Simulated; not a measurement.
# Pb4Br8, PBEsol: a self-consistent calculation at fixed positions

Program: an electronic-structure code (development build), plane waves with its own PAW datasets. The cell is disordered. It was generated, and needn't be a real material.

## Input

Lengths are in Å, energies in eV and positions fractional. Keys for the starting density, mixing and convergence are left out.

```yaml
crystal:
  lattice:
    - [5.655179, -0.021071, 0.591012]
    - [0.937552, 8.060696, 0.186073]
    - [-1.332541, 0.727491, 8.620582]
  atoms:
    - { symbol: Pb, position: [0.748867, 0.369749, 0.976205] }
    - { symbol: Pb, position: [0.984271, 0.901373, 0.702221] }
    - { symbol: Pb, position: [0.893453, 0.503857, 0.606997] }
    - { symbol: Pb, position: [0.203568, 0.095288, 0.391172] }
    - { symbol: Br, position: [0.679651, 0.95579, 0.216763] }
    - { symbol: Br, position: [0.192645, 0.825194, 0.144699] }
    - { symbol: Br, position: [0.611005, 0.3413, 0.335618] }
    - { symbol: Br, position: [0.214282, 0.558833, 0.914429] }
    - { symbol: Br, position: [0.513209, 0.853845, 0.876209] }
    - { symbol: Br, position: [0.530013, 0.212056, 0.674223] }
    - { symbol: Br, position: [0.081049, 0.482054, 0.25825] }
    - { symbol: Br, position: [0.282374, 0.173807, 0.006423] }
kpoints:
  mp_grid: { grid: [3, 3, 2], shift: [0.5, 0.0, 0.0] }
magnetization:
  spin_polarized: false
scf:
  occupations: { method: methfessel_paxton, width: 0.2681 }
  lower_state_search: "off"
hamiltonian:
  pseudopotentials: { kind: paw }
  xc: pbesol
basis:
  ecutwfc: 420
```

## Result

- Free energy: -68913.0656 eV per cell, -5742.7555 eV per atom (its zero depends on the PAW datasets)
- Energy extrapolated to zero smearing: -68913.0591 eV per cell
- Valence electrons: 112
- k-points at the start of the run: 10
- Spin: not polarised

Electrons near each atom are the smooth valence density's integral over a sphere (radii in Å: Pb 1.40, Br 1.40). The spheres may overlap, only waves up to 11 Å⁻¹ are summed, and the values aren't ionic charges.

| Atom | Electrons |
|---|---|
| Pb 1 | 11.72 |
| Pb 2 | 11.77 |
| Pb 3 | 11.76 |
| Pb 4 | 11.73 |
| Br 5 | 5.93 |
| Br 6 | 5.92 |
| Br 7 | 5.98 |
| Br 8 | 5.98 |
| Br 9 | 5.95 |
| Br 10 | 5.99 |
| Br 11 | 5.95 |
| Br 12 | 5.98 |

Long-wave Fourier components of the smooth valence density, as the integral over the cell of the density times exp(-iG·r), in electrons:

| h k l | d, Å | Re | Im |
|---|---|---|---|
| 0 0 1 | 8.704 | 4.08 | 3.87 |
| 0 1 0 | 8.029 | 1.10 | -11.6 |
| 0 1 1 | 6.199 | -12.6 | -0.78 |
| 0 1 -1 | 5.644 | 3.61 | 6.40 |
| 1 0 0 | 5.639 | 12.5 | 0.09 |
| 1 1 0 | 4.896 | -1.95 | -4.89 |
| 1 0 -1 | 4.868 | -0.28 | -5.62 |
| 1 0 1 | 4.608 | -21.0 | 5.62 |
| 1 -1 0 | 4.377 | -9.99 | -24.5 |
| 0 0 2 | 4.352 | -2.77 | 0.24 |
| 1 1 1 | 4.277 | 1.91 | 4.13 |
| 1 1 -1 | 4.258 | 13.1 | -1.95 |
| 1 -1 -1 | 4.073 | -15.2 | 10.2 |
| 0 2 0 | 4.014 | 14.4 | 15.5 |

This state isn't known to be the ground state.
